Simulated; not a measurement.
# P4Mg2Si2, a composed functional: a self-consistent calculation at fixed positions

Program: an electronic-structure code (development build), plane waves with its own PAW datasets. The cell is disordered. It was generated, and needn't be a real material.

## Input

Lengths are in Å, energies in eV and positions fractional. Keys for the starting density, mixing and convergence are left out.

```yaml
crystal:
  lattice:
    - [5.067498, 0.523823, 0.741282]
    - [-0.18234, 5.639647, 0.138077]
    - [0.217267, -0.099829, 5.91875]
  atoms:
    - { symbol: P, position: [0.209535, 0.987897, 0.160127] }
    - { symbol: P, position: [0.790732, 0.765452, 0.013802] }
    - { symbol: P, position: [0.669006, 0.63517, 0.450048] }
    - { symbol: P, position: [0.611491, 0.250925, 0.186841] }
    - { symbol: Mg, position: [0.3281, 0.557822, 0.885341] }
    - { symbol: Mg, position: [0.372819, 0.068458, 0.628506] }
    - { symbol: Si, position: [0.190191, 0.531597, 0.38519] }
    - { symbol: Si, position: [0.871146, 0.352893, 0.752657] }
kpoints:
  mp_grid: { grid: [4, 3, 3], shift: [0.0, 0.0, 0.5] }
magnetization:
  spin_polarized: false
scf:
  occupations: { method: fermi_dirac }
  lower_state_search: "off"
hamiltonian:
  pseudopotentials: { kind: paw }
  xc: { exchange: { rpw86: 0.81, rpbe: 0.19 }, correlation: lda }
basis:
  ecutwfc: 420
```

## Result

- Free energy: -8335.4136 eV per cell, -1041.9267 eV per atom (its zero depends on the PAW datasets)
- Energy extrapolated to zero smearing: -8335.3345 eV per cell
- Valence electrons: 48
- k-points at the start of the run: 19
- Spin: not polarised

Electrons near each atom are the smooth valence density's integral over a sphere (radii in Å: P 1.39, Mg 1.40, Si 1.40). The spheres may overlap, only waves up to 11 Å⁻¹ are summed, and the values aren't ionic charges.

| Atom | Electrons |
|---|---|
| P 1 | 4.15 |
| P 2 | 4.18 |
| P 3 | 4.33 |
| P 4 | 4.24 |
| Mg 5 | 8.84 |
| Mg 6 | 8.73 |
| Si 7 | 3.05 |
| Si 8 | 3.04 |

Long-wave Fourier components of the smooth valence density, as its integral over the cell times exp(-iG·r), in electrons:

| h k l | d, Å | Re | Im |
|---|---|---|---|
| 0 0 1 | 5.829 | 2.18 | 4.83 |
| 0 1 0 | 5.629 | -2.98 | 0.87 |
| 1 0 0 | 5.052 | -9.82 | -8.75 |
| 1 0 1 | 4.207 | 8.51 | -4.05 |
| 0 1 -1 | 4.063 | -6.33 | 5.43 |
| 0 1 1 | 4.035 | -4.72 | 2.41 |
| 1 1 0 | 3.905 | -2.22 | 0.16 |
| 1 -1 0 | 3.630 | -0.30 | -3.27 |
| 1 0 -1 | 3.520 | -4.53 | 3.37 |
| 1 1 1 | 3.464 | 9.21 | 4.20 |
| 1 -1 1 | 3.282 | -0.05 | 5.78 |
| 1 1 -1 | 3.061 | 8.45 | 8.62 |
| 0 0 2 | 2.914 | 0.97 | -0.95 |
| 1 -1 -1 | 2.913 | 4.58 | 9.29 |

This state isn't known to be the ground state.
